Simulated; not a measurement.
# NCH3, a composed functional: a self-consistent calculation at fixed positions

Program: an electronic-structure code (development build), plane waves with its own PAW datasets. The system is an isolated atom, molecule or cluster in a periodic box.

## Input

Lengths are in Å, energies in eV and positions fractional. Keys for the starting density, mixing and convergence are left out.

```yaml
crystal:
  lattice:
    - [14.238593, 0.0, 0.0]
    - [0.0, 12.722639, 0.0]
    - [0.0, 0.0, 12.563487]
  atoms:
    - { symbol: "N", position: [0.463043922, 0.447451092, 0.546880697] }
    - { symbol: C, position: [0.533337464, 0.486449343, 0.500445609] }
    - { symbol: H, position: [0.399811866, 0.460305561, 0.526114644] }
    - { symbol: H, position: [0.521751286, 0.552548908, 0.453119303] }
    - { symbol: H, position: [0.600188134, 0.455253456, 0.52272827] }
kpoints:
  mp_grid: { grid: [1, 1, 1], shift: [0, 0, 0] }
magnetization:
  spin_polarized: false
scf:
  occupations: { method: fixed }
hamiltonian:
  pseudopotentials: { kind: paw }
  xc:
    exchange: hjs_pbesol
    correlation: pbesol
    exx: { coeff: 0.22, omega: 0.157 }
basis:
  ecutwfc: 420
```

## Result

- Free energy: -674.0531 eV per cell, -134.8106 eV per atom (its zero depends on the PAW datasets)
- Valence electrons: 12
- k-points at the start of the run: 1
- Spin: not polarised

Electrons near each atom are the smooth valence density's integral over a sphere (radii in Å: N 1.02, C 1.06, H 0.66). The spheres may overlap, only waves up to 11 Å⁻¹ are summed, and the values aren't ionic charges.

| Atom | Electrons |
|---|---|
| N 1 | 5.48 |
| C 2 | 4.87 |
| H 3 | 1.09 |
| H 4 | 0.94 |
| H 5 | 0.90 |

Long-wave Fourier components of the smooth valence density, as its integral over the cell times exp(-iG·r), in electrons:

| h k l | d, Å | Re | Im |
|---|---|---|---|
| 1 0 0 | 14.239 | -11.2 | -0.20 |
| 0 1 0 | 12.723 | -11.2 | -2.22 |
| 0 0 1 | 12.563 | -11.4 | 1.56 |
| 1 1 0 | 9.487 | 10.2 | 2.19 |
| 1 -1 0 | 9.487 | 10.8 | -1.90 |
| 1 0 1 | 9.421 | 11.0 | -1.30 |
| 1 0 -1 | 9.421 | 10.2 | 1.60 |
| 0 1 1 | 8.940 | 11.3 | 0.65 |
| 0 1 -1 | 8.940 | 9.99 | 3.50 |
| 1 1 1 | 7.571 | -10.6 | -0.80 |
| 1 1 -1 | 7.571 | -8.65 | -3.23 |
| 1 -1 1 | 7.571 | -9.98 | 3.24 |
| 1 -1 -1 | 7.571 | -10.5 | 0.39 |
| 2 0 0 | 7.119 | 9.08 | 0.41 |

This state isn't known to be the ground state.
